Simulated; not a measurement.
# SrGaHSiCu2Na2Te2, revPBE: a self-consistent calculation at fixed positions

Program: an electronic-structure code (development build), plane waves with its own PAW datasets. The cell is a stack of two films. It was generated, and needn't be a real material.

## Input

Lengths are in Å, energies in eV and positions fractional. Keys for the starting density, mixing and convergence are left out.

```yaml
crystal:
  lattice:
    - [4.650279, 0.042712, -0.226693]
    - [-0.039004, -4.169083, 0.022793]
    - [-0.531469, -0.058515, 10.395079]
  atoms:
    - { symbol: Sr, position: [0.322704, 0.028562, 0.154126] }
    - { symbol: Ga, position: [0.904812, 0.562668, 0.061748] }
    - { symbol: H, position: [0.225053, 0.557826, 0.082189] }
    - { symbol: Si, position: [0.811986, 0.55, 0.288777] }
    - { symbol: Cu, position: [0.639593, 0.229807, 0.669054] }
    - { symbol: Cu, position: [0.114588, 0.759131, 0.662564] }
    - { symbol: Na, position: [0.664055, 0.765361, 0.456118] }
    - { symbol: Na, position: [0.162053, 0.306025, 0.891125] }
    - { symbol: Te, position: [0.616182, 0.769568, 0.802643] }
    - { symbol: Te, position: [0.159345, 0.313674, 0.518818] }
kpoints:
  mp_grid: { grid: [4, 4, 2], shift: [0.0, 0.5, 0.5] }
magnetization:
  spin_polarized: false
scf:
  occupations: { method: methfessel_paxton, width: 0.0754 }
  lower_state_search: "off"
hamiltonian:
  pseudopotentials: { kind: paw }
  xc: revpbe
basis:
  ecutwfc: 420
```

## Result

- Free energy: -38194.9861 eV per cell, -3819.4986 eV per atom (its zero depends on the PAW datasets)
- Energy extrapolated to zero smearing: -38194.9857 eV per cell
- Valence electrons: 116
- k-points at the start of the run: 16
- Spin: not polarised

Electrons near each atom are the smooth valence density's integral over a sphere (radii in Å: Sr 1.40, Ga 1.40, H 0.66, Si 1.40, Cu 1.40, Na 1.40, Te 1.40). The spheres may overlap, only waves up to 11 Å⁻¹ are summed, and the values aren't ionic charges.

| Atom | Electrons |
|---|---|
| Sr 1 | 8.14 |
| Ga 2 | 12.36 |
| H 3 | 0.78 |
| Si 4 | 3.19 |
| Cu 5 | 18.63 |
| Cu 6 | 18.58 |
| Na 7 | 8.63 |
| Na 8 | 8.41 |
| Te 9 | 14.27 |
| Te 10 | 14.22 |

Long-wave Fourier components of the smooth valence density, as its integral over the cell times exp(-iG·r), in electrons:

| h k l | d, Å | Re | Im |
|---|---|---|---|
| 0 0 1 | 10.357 | -13.7 | 34.8 |
| 0 0 2 | 5.178 | -2.76 | -27.5 |
| 1 0 0 | 4.632 | 6.53 | 1.28 |
| 1 0 -1 | 4.394 | 5.90 | 7.00 |
| 0 1 0 | 4.168 | -8.39 | 5.27 |
| 1 0 1 | 4.080 | -0.49 | -2.46 |
| 0 1 1 | 3.880 | -6.49 | 6.78 |
| 0 1 -1 | 3.854 | -3.42 | 1.78 |
| 1 0 -2 | 3.637 | 21.2 | 1.70 |
| 0 0 3 | 3.452 | 3.76 | -10.4 |
| 1 0 2 | 3.293 | 10.7 | -16.9 |
| 0 1 2 | 3.263 | -16.5 | -9.90 |
| 0 1 -2 | 3.232 | -10.2 | -7.36 |
| 1 -1 0 | 3.126 | -7.83 | -7.14 |

This state isn't known to be the ground state.
